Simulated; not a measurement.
# Mn10C4, PBE: a self-consistent calculation at fixed positions

Program: an electronic-structure code (development build), plane waves with its own PAW datasets. The cell is a slab in vacuum. It was generated, and needn't be a real material.

## Input

Lengths are in Å, energies in eV and positions fractional. Keys for the starting density, mixing and convergence are left out.

```yaml
crystal:
  lattice:
    - [4.510984, 0.0, 0.0]
    - [-2.276582, 5.66327, 0.0]
    - [0.0, 0.0, 12.126055]
  atoms:
    - { symbol: Mn, position: [0.23043, 0.275776, 0.231304] }
    - { symbol: Mn, position: [0.05861, 0.910433, 0.370361] }
    - { symbol: Mn, position: [0.846035, 0.85784, 0.173267] }
    - { symbol: Mn, position: [0.010795, 0.20962, 0.034661] }
    - { symbol: Mn, position: [0.870612, 0.531213, 0.284944] }
    - { symbol: Mn, position: [0.445432, 0.656418, 0.323179] }
    - { symbol: Mn, position: [0.219854, 0.601787, 0.118739] }
    - { symbol: Mn, position: [0.626214, 0.461277, 0.077322] }
    - { symbol: Mn, position: [0.649029, 0.082899, 0.295261] }
    - { symbol: Mn, position: [0.431909, 0.030125, 0.103984] }
    - { symbol: C, position: [0.480402, 0.328098, 0.372832] }
    - { symbol: C, position: [0.248628, 0.849181, 0.227336] }
    - { symbol: C, position: [0.602643, 0.778157, 0.028199] }
    - { symbol: C, position: [0.834805, 0.264915, 0.171127] }
kpoints:
  mp_grid: { grid: [4, 3, 1], shift: [0.5, 0.0, 0.0] }
magnetization:
  spin_polarized: false
scf:
  occupations: { method: fermi_dirac }
  lower_state_search: "off"
hamiltonian:
  pseudopotentials: { kind: paw }
  xc: pbe
basis:
  ecutwfc: 420
```

## Result

- Free energy: -39981.4315 eV per cell, -2855.8165 eV per atom (its zero depends on the PAW datasets)
- Energy extrapolated to zero smearing: -39981.0478 eV per cell
- Valence electrons: 166
- k-points at the start of the run: 6
- Spin: not polarised

Electrons near each atom are the smooth valence density's integral over a sphere (radii in Å: Mn 1.40, C 1.06). The spheres may overlap, only waves up to 11 Å⁻¹ are summed, and the values aren't ionic charges.

| Atom | Electrons |
|---|---|
| Mn 1 | 15.41 |
| Mn 2 | 14.58 |
| Mn 3 | 15.38 |
| Mn 4 | 14.70 |
| Mn 5 | 15.31 |
| Mn 6 | 14.99 |
| Mn 7 | 15.44 |
| Mn 8 | 14.95 |
| Mn 9 | 15.45 |
| Mn 10 | 15.43 |
| C 11 | 3.59 |
| C 12 | 4.20 |
| C 13 | 3.62 |
| C 14 | 4.20 |

Long-wave Fourier components of the smooth valence density, as its integral over the cell times exp(-iG·r), in electrons:

| h k l | d, Å | Re | Im |
|---|---|---|---|
| 0 0 1 | 12.126 | 37.7 | -119 |
| 0 0 2 | 6.063 | -31.2 | -22.1 |
| 0 1 0 | 5.663 | 1.88 | 0.52 |
| 0 1 1 | 5.131 | 0.20 | -13.3 |
| 0 1 -1 | 5.131 | -9.83 | -11.0 |
| 1 -1 0 | 4.196 | 5.51 | 2.99 |
| 1 0 0 | 4.186 | 0.19 | 0.04 |
| 0 1 2 | 4.139 | -7.74 | -3.09 |
| 0 1 -2 | 4.139 | 8.26 | -12.1 |
| 0 0 3 | 4.042 | 20.8 | -15.6 |
| 1 -1 1 | 3.966 | -1.94 | 8.24 |
| 1 -1 -1 | 3.966 | -0.83 | 11.6 |
| 1 0 1 | 3.956 | -1.34 | 0.89 |
| 1 0 -1 | 3.956 | -1.60 | -0.65 |

This state isn't known to be the ground state.
